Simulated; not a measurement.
# NiSe2B2, PBE with spin-orbit coupling: a self-consistent calculation at fixed positions

Program: an electronic-structure code (development build), plane waves with its own PAW datasets. The cell is a known structure type with other elements put in, then strained and with its atoms displaced. It was generated, and needn't be a real material.

## Input

Lengths are in Å, energies in eV and positions fractional. Keys for the starting density, mixing and convergence are left out.

```yaml
crystal:
  lattice:
    - [-0.007105, -0.010308, 3.518948]
    - [3.839309, -2.544387, 1.75895]
    - [3.867426, 2.577037, -1.774747]
  atoms:
    - { symbol: Ni, position: [0.042626, 0.979238, 0.013353] }
    - { symbol: Se, position: [0.580759, 0.719867, 0.720103] }
    - { symbol: Se, position: [0.531503, 0.325736, 0.325378] }
    - { symbol: B, position: [0.791682, 0.696646, 0.348945] }
    - { symbol: B, position: [0.222907, 0.300885, 0.738067] }
kpoints:
  mp_grid: { grid: [6, 4, 4], shift: [0.0, 0.5, 0.0] }
magnetization:
  noncollinear: true
  spin_orbit: true
scf:
  occupations: { method: gaussian, width: 0.0231 }
hamiltonian:
  pseudopotentials: { kind: paw_fr }
  xc: pbe
basis:
  ecutwfc: 420
```

## Result

- Free energy: -17084.9648 eV per cell, -3416.9930 eV per atom (its zero depends on the PAW datasets)
- Energy extrapolated to zero smearing: -17084.9641 eV per cell
- Valence electrons: 56
- k-points at the start of the run: 48
- Spin: spinor wavefunctions, with every site's spin moment under 0.01 μB

Electrons near each atom are the smooth valence density's integral over a sphere (radii in Å: Ni 1.38, Se 1.40, B 1.15). The spheres may overlap, only waves up to 11 Å⁻¹ are summed, and the values aren't ionic charges.

| Atom | Electrons |
|---|---|
| Ni 1 | 17.49 |
| Se 2 | 14.95 |
| Se 3 | 14.87 |
| B 4 | 2.55 |
| B 5 | 2.44 |

Long-wave Fourier components of the smooth valence density, as its integral over the cell times exp(-iG·r), in electrons:

| h k l | d, Å | Re | Im |
|---|---|---|---|
| 0 0 1 | 4.276 | 5.86 | 0.26 |
| 0 1 0 | 4.243 | 5.77 | 3.22 |
| 0 1 1 | 3.853 | -0.24 | 5.25 |
| 1 0 -1 | 3.206 | 21.3 | -5.42 |
| 1 1 0 | 3.196 | 14.5 | -3.70 |
| 1 1 -1 | 2.906 | -5.21 | 6.72 |
| 1 0 0 | 2.890 | -6.19 | 3.65 |
| 0 1 -1 | 2.555 | 30.1 | 2.22 |
| 1 0 -2 | 2.329 | 24.5 | -1.71 |
| 1 1 1 | 2.314 | 24.2 | -11.9 |
| 1 2 0 | 2.311 | 24.8 | -9.37 |
| 1 -1 -1 | 2.311 | 23.5 | -4.41 |
| 0 1 2 | 2.303 | 24.8 | -6.37 |
| 0 2 1 | 2.288 | 24.5 | -4.00 |

This state isn't known to be the ground state.
